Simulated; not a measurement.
# Ba2Mo12S16, r2SCAN: a self-consistent calculation at fixed positions

Program: an electronic-structure code (development build), plane waves with its own PAW datasets. The cell is a crystal's, with a point defect. It was generated, and needn't be a real material.

## Input

Lengths are in Å, energies in eV and positions fractional. Keys for the starting density, mixing and convergence are left out.

```yaml
crystal:
  lattice:
    - [13.834047, -0.02372, 0.366763]
    - [0.161733, 6.811807, 0.034043]
    - [0.356568, 0.195899, 6.6156]
  atoms:
    - { symbol: Ba, position: [0.006561, 0.995205, 0.002972] }
    - { symbol: Ba, position: [0.501936, 0.983035, 0.983647] }
    - { symbol: Mo, position: [0.10946, 0.533862, 0.395594] }
    - { symbol: Mo, position: [0.618385, 0.564742, 0.429023] }
    - { symbol: S, position: [0.228406, 0.221331, 0.608358] }
    - { symbol: Mo, position: [0.708581, 0.23842, 0.551571] }
    - { symbol: Mo, position: [0.302247, 0.41021, 0.232726] }
    - { symbol: Mo, position: [0.774828, 0.381816, 0.226208] }
    - { symbol: Mo, position: [0.37099, 0.393499, 0.586992] }
    - { symbol: Mo, position: [0.87753, 0.400638, 0.570026] }
    - { symbol: Mo, position: [0.279775, 0.719354, 0.449044] }
    - { symbol: Mo, position: [0.778363, 0.807001, 0.420788] }
    - { symbol: Mo, position: [0.20844, 0.554613, 0.734608] }
    - { symbol: Mo, position: [0.70499, 0.57341, 0.76735] }
    - { symbol: S, position: [0.051916, 0.3966, 0.733311] }
    - { symbol: S, position: [0.555483, 0.379917, 0.747649] }
    - { symbol: S, position: [0.351959, 0.160329, 0.383405] }
    - { symbol: S, position: [0.871307, 0.122636, 0.400993] }
    - { symbol: S, position: [0.196303, 0.729188, 0.090933] }
    - { symbol: S, position: [0.714123, 0.690097, 0.119833] }
    - { symbol: S, position: [0.439921, 0.6011, 0.283119] }
    - { symbol: S, position: [0.945887, 0.640909, 0.289047] }
    - { symbol: S, position: [0.128174, 0.909265, 0.616335] }
    - { symbol: S, position: [0.643631, 0.87721, 0.601936] }
    - { symbol: S, position: [0.312769, 0.28133, 0.906997] }
    - { symbol: S, position: [0.782684, 0.269612, 0.914031] }
    - { symbol: S, position: [0.118396, 0.225442, 0.274864] }
    - { symbol: S, position: [0.626871, 0.247466, 0.289722] }
    - { symbol: S, position: [0.372363, 0.755992, 0.739158] }
    - { symbol: Mo, position: [0.884579, 0.745644, 0.740973] }
kpoints:
  mp_grid: { grid: [2, 3, 3], shift: [0.5, 0.5, 0.5] }
magnetization:
  spin_polarized: false
scf:
  occupations: { method: fermi_dirac }
  lower_state_search: "off"
hamiltonian:
  pseudopotentials: { kind: paw }
  xc: r2scan
basis:
  ecutwfc: 500
```

## Result

- Free energy: -86044.5028 eV per cell, -2868.1501 eV per atom (its zero depends on the PAW datasets)
- Energy extrapolated to zero smearing: -86044.3093 eV per cell
- Valence electrons: 284
- k-points at the start of the run: 9
- Spin: not polarised

Electrons near each atom are the smooth valence density's integral over a sphere (radii in Å: Ba 1.40, Mo 1.40, S 1.32). The spheres may overlap, only waves up to 11 Å⁻¹ are summed, and the values aren't ionic charges.

| Atom | Electrons |
|---|---|
| Ba 1 | 7.39 |
| Ba 2 | 7.32 |
| Mo 3 | 12.69 |
| Mo 4 | 12.90 |
| S 5 | 5.62 |
| Mo 6 | 13.21 |
| Mo 7 | 13.19 |
| Mo 8 | 13.20 |
| Mo 9 | 13.28 |
| Mo 10 | 12.80 |
| Mo 11 | 12.98 |
| Mo 12 | 12.87 |
| Mo 13 | 12.93 |
| Mo 14 | 12.81 |
| S 15 | 5.43 |
| S 16 | 5.44 |
| S 17 | 6.05 |
| S 18 | 5.67 |
| S 19 | 5.32 |
| S 20 | 5.64 |
| S 21 | 5.49 |
| S 22 | 5.39 |
| S 23 | 5.28 |
| S 24 | 5.72 |
| S 25 | 5.61 |
| S 26 | 5.58 |
| S 27 | 5.39 |
| S 28 | 5.86 |
| S 29 | 5.38 |
| Mo 30 | 12.45 |

Long-wave Fourier components of the smooth valence density, as its integral over the cell times exp(-iG·r), in electrons:

| h k l | d, Å | Re | Im |
|---|---|---|---|
| 1 0 0 | 13.792 | 2.52 | 13.1 |
| 2 0 0 | 6.896 | -65.2 | 6.77 |
| 0 1 0 | 6.808 | -70.0 | 0.55 |
| 0 0 1 | 6.603 | -66.4 | 3.81 |
| 1 1 0 | 6.152 | 4.89 | 14.8 |
| 1 0 1 | 6.149 | -2.28 | -3.77 |
| 1 -1 0 | 6.059 | 3.58 | -1.95 |
| 1 0 -1 | 5.779 | 3.05 | -8.52 |
| 2 0 1 | 4.971 | 24.9 | 2.41 |
| 2 1 0 | 4.892 | 35.9 | 3.91 |
| 0 1 1 | 4.823 | 21.4 | -0.27 |
| 2 -1 0 | 4.799 | 24.3 | 1.03 |
| 0 1 -1 | 4.661 | 37.0 | -0.52 |
| 1 1 1 | 4.658 | -5.88 | -13.7 |

This state isn't known to be the ground state.
